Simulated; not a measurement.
# Y4F4O4, a composed functional: a self-consistent calculation at fixed positions

Program: an electronic-structure code (development build), plane waves with its own PAW datasets. The cell is a slab in vacuum. It was generated, and needn't be a real material.

## Input

Lengths are in Å, energies in eV and positions fractional. Keys for the starting density, mixing and convergence are left out.

```yaml
crystal:
  lattice:
    - [6.413815, 0.0, 0.0]
    - [-0.00877, 3.687228, 0.0]
    - [0.0, 0.0, 21.70727481]
  atoms:
    - { symbol: "Y", position: [0.649096, 0.996161, 0.42529697] }
    - { symbol: "Y", position: [0.481618, 0.605274, 0.56827731] }
    - { symbol: "Y", position: [0.165634, 0.567527, 0.43861078] }
    - { symbol: "Y", position: [0.005472, 0.067064, 0.57604341] }
    - { symbol: F, position: [0.999949, 0.042555, 0.46664198] }
    - { symbol: F, position: [0.794855, 0.575453, 0.6084262] }
    - { symbol: F, position: [0.831657, 0.476842, 0.3922354] }
    - { symbol: F, position: [0.662358, 0.04864, 0.53578734] }
    - { symbol: O, position: [0.2955, 0.030103, 0.3915738] }
    - { symbol: O, position: [0.150944, 0.539222, 0.5324539] }
    - { symbol: O, position: [0.516797, 0.527636, 0.46156557] }
    - { symbol: O, position: [0.310555, 0.089443, 0.60825857] }
kpoints:
  mp_grid: { grid: [3, 5, 1], shift: [0.5, 0.0, 0.0] }
magnetization:
  spin_polarized: false
scf:
  occupations: { method: fermi_dirac }
  lower_state_search: "off"
hamiltonian:
  pseudopotentials: { kind: paw }
  xc: { exchange: r2scan, correlation: pbesol }
efield:
  axis: 3
  dipole_correction: true
basis:
  ecutwfc: 500
```

## Result

- Free energy: -21015.7872 eV per cell, -1751.3156 eV per atom (its zero depends on the PAW datasets)
- Energy extrapolated to zero smearing: -21015.7872 eV per cell
- Valence electrons: 96
- k-points at the start of the run: 8
- Spin: not polarised

Electrons near each atom are the smooth valence density's integral over a sphere (radii in Å: Y 1.40, F 0.96, O 0.95). The spheres may overlap, only waves up to 11 Å⁻¹ are summed, and the values aren't ionic charges.

| Atom | Electrons |
|---|---|
| Y 1 | 8.97 |
| Y 2 | 9.01 |
| Y 3 | 9.23 |
| Y 4 | 9.01 |
| F 5 | 6.86 |
| F 6 | 6.80 |
| F 7 | 6.80 |
| F 8 | 6.85 |
| O 9 | 5.70 |
| O 10 | 5.88 |
| O 11 | 5.83 |
| O 12 | 5.76 |

Long-wave Fourier components of the smooth valence density, as its integral over the cell times exp(-iG·r), in electrons:

| h k l | d, Å | Re | Im |
|---|---|---|---|
| 0 0 1 | 21.707 | -84.4 | 0.34 |
| 0 0 2 | 10.854 | 54.4 | -0.41 |
| 0 0 3 | 7.236 | -17.6 | 0.08 |
| 1 0 0 | 6.414 | 1.32 | 0.63 |
| 1 0 1 | 6.151 | -1.02 | -0.69 |
| 1 0 -1 | 6.151 | -1.30 | -0.06 |
| 1 0 2 | 5.522 | 0.56 | 0.25 |
| 1 0 -2 | 5.522 | 0.93 | -0.90 |
| 0 0 4 | 5.427 | -13.0 | 0.57 |
| 1 0 3 | 4.800 | -0.27 | 0.46 |
| 1 0 -3 | 4.800 | -0.37 | 2.04 |
| 0 0 5 | 4.341 | 29.0 | -1.28 |
| 1 0 4 | 4.143 | 0.48 | -0.95 |
| 1 0 -4 | 4.143 | -0.17 | -3.07 |

This state isn't known to be the ground state.
